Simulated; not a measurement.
# As2I6, a composed functional: a self-consistent calculation at fixed positions

Program: an electronic-structure code (development build), plane waves with its own PAW datasets. The cell is strained, with displaced atoms. It was generated, and needn't be a real material.

## Input

Lengths are in Å, energies in eV and positions fractional. Keys for the starting density, mixing and convergence are left out.

```yaml
crystal:
  lattice:
    - [3.620532, 6.111521, 0.077701]
    - [-3.595887, 6.097292, 0.028567]
    - [0.040491, -4.008784, 7.06078]
  atoms:
    - { symbol: As, position: [0.202976, 0.169319, 0.578423] }
    - { symbol: As, position: [0.861102, 0.748066, 0.396926] }
    - { symbol: I, position: [0.488985, 0.990236, 0.261596] }
    - { symbol: I, position: [0.734747, 0.404695, 0.255346] }
    - { symbol: I, position: [0.05313, 0.746718, 0.247293] }
    - { symbol: I, position: [0.548159, 0.946026, 0.743044] }
    - { symbol: I, position: [0.230445, 0.557033, 0.722698] }
    - { symbol: I, position: [0.923488, 0.265303, 0.775044] }
kpoints:
  mp_grid: { grid: [3, 3, 3], shift: [0.0, 0.0, 0.5] }
magnetization:
  spin_polarized: false
scf:
  occupations: { method: fermi_dirac }
  lower_state_search: "off"
hamiltonian:
  pseudopotentials: { kind: paw }
  xc:
    exchange: { pbe: { weight: 1.0, kappa: 0.92, mu: 0.201 } }
    correlation: lyp
basis:
  ecutwfc: 420
```

## Result

- Free energy: -54656.8751 eV per cell, -6832.1094 eV per atom (its zero depends on the PAW datasets)
- Energy extrapolated to zero smearing: -54656.8750 eV per cell
- Valence electrons: 132
- k-points at the start of the run: 14
- Spin: not polarised

Electrons near each atom are the smooth valence density's integral over a sphere (radii in Å: As 1.40, I 1.40). The spheres may overlap, only waves up to 11 Å⁻¹ are summed, and the values aren't ionic charges.

| Atom | Electrons |
|---|---|
| As 1 | 13.99 |
| As 2 | 14.42 |
| I 3 | 15.17 |
| I 4 | 15.09 |
| I 5 | 15.35 |
| I 6 | 15.18 |
| I 7 | 15.11 |
| I 8 | 15.06 |

Long-wave Fourier components of the smooth valence density, as its integral over the cell times exp(-iG·r), in electrons:

| h k l | d, Å | Re | Im |
|---|---|---|---|
| 0 0 1 | 7.095 | -25.2 | -2.09 |
| 1 0 0 | 6.005 | 10.9 | 2.96 |
| 0 1 0 | 5.949 | 7.08 | 4.24 |
| 1 1 -1 | 5.841 | 7.72 | 1.23 |
| 0 1 -1 | 5.365 | -28.8 | -3.06 |
| 1 1 0 | 5.335 | -24.9 | -0.33 |
| 1 0 -1 | 5.324 | -29.6 | 6.07 |
| 1 0 1 | 4.086 | 15.2 | 4.57 |
| 0 1 1 | 4.032 | 17.7 | -2.93 |
| 1 1 -2 | 3.977 | 3.84 | -1.41 |
| 1 -1 0 | 3.608 | -23.1 | -3.61 |
| 2 1 -1 | 3.550 | -12.5 | -10.4 |
| 0 0 2 | 3.547 | -58.3 | 2.17 |
| 1 2 -1 | 3.539 | 1.09 | 1.18 |

This state isn't known to be the ground state.
